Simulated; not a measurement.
# P2Cu2Na4, PBE +U: a self-consistent calculation at fixed positions

Program: an electronic-structure code (development build), plane waves with its own PAW datasets. The cell is a known structure type with other elements put in, at an estimated volume. It was generated, and needn't be a real material.

## Input

Lengths are in Å, energies in eV and positions fractional. Keys for the starting density, mixing and convergence are left out.

```yaml
crystal:
  lattice:
    - [4.24346, 3.327136, 0.0]
    - [4.24346, -3.327136, 0.0]
    - [0.0, 0.0, -5.158055]
  atoms:
    - { symbol: P, position: [0.24794, 0.75206, 0.75] }
    - { symbol: P, position: [0.75206, 0.24794, 0.25] }
    - { symbol: Cu, position: [0.5, 0.5, 0.0], spin: 1.0 }
    - { symbol: Cu, position: [0.5, 0.5, 0.5], spin: 1.0 }
    - { symbol: Na, position: [0.69043, 0.96835, 0.75] }
    - { symbol: Na, position: [0.30957, 0.03165, 0.25] }
    - { symbol: Na, position: [0.96835, 0.69043, 0.25] }
    - { symbol: Na, position: [0.03165, 0.30957, 0.75] }
kpoints:
  mp_grid: { grid: [4, 4, 4], shift: [0.0, 0.0, 0.0] }
magnetization:
  spin_polarized: true
scf:
  occupations: { method: fermi_dirac }
hamiltonian:
  pseudopotentials: { kind: paw }
  xc: pbe
  hubbard:
    sites: [{ species: Cu, l: d, u_eff: 3.94 }]
    projectors: all-electron-ortho-atomic
basis:
  ecutwfc: 420
```

## Result

- Free energy: -20709.2828 eV per cell, -2588.6603 eV per atom (its zero depends on the PAW datasets)
- Energy extrapolated to zero smearing: -20709.2821 eV per cell
- Valence electrons: 84
- k-points at the start of the run: 21
- Spin: collinear, with every site's spin moment under 0.01 μB

Electrons near each atom are the smooth valence density's integral over a sphere (radii in Å: P 1.39, Cu 1.40, Na 1.40). The spheres may overlap, only waves up to 11 Å⁻¹ are summed, and the values aren't ionic charges.

| Atom | Electrons |
|---|---|
| P 1 | 4.90 |
| P 2 | 4.90 |
| Cu 3 | 19.05 |
| Cu 4 | 19.05 |
| Na 5 | 8.36 |
| Na 6 | 8.36 |
| Na 7 | 8.36 |
| Na 8 | 8.36 |

Long-wave Fourier components of the smooth valence density, as its integral over the cell times exp(-iG·r), in electrons:

| h k l | d, Å | Re | Im |
|---|---|---|---|
| 0 1 0 | 5.237 | -24.7 | 0.00 |
| 1 0 0 | 5.237 | -24.7 | 0.00 |
| 1 1 0 | 4.244 | 23.1 | 0.00 |
| 0 1 1 | 3.675 | 5.17 | 0.00 |
| 0 1 -1 | 3.675 | -5.17 | 0.00 |
| 1 0 1 | 3.675 | -5.17 | 0.00 |
| 1 0 -1 | 3.675 | 5.17 | 0.00 |
| 1 -1 0 | 3.327 | 21.0 | 0.00 |
| 1 -1 1 | 2.796 | -25.3 | 0.00 |
| 1 -1 -1 | 2.796 | 25.3 | 0.00 |
| 0 2 0 | 2.618 | 27.2 | 0.00 |
| 2 0 0 | 2.618 | 27.2 | 0.00 |
| 1 2 0 | 2.603 | -43.1 | 0.00 |
| 2 1 0 | 2.603 | -43.1 | 0.00 |

This state isn't known to be the ground state.
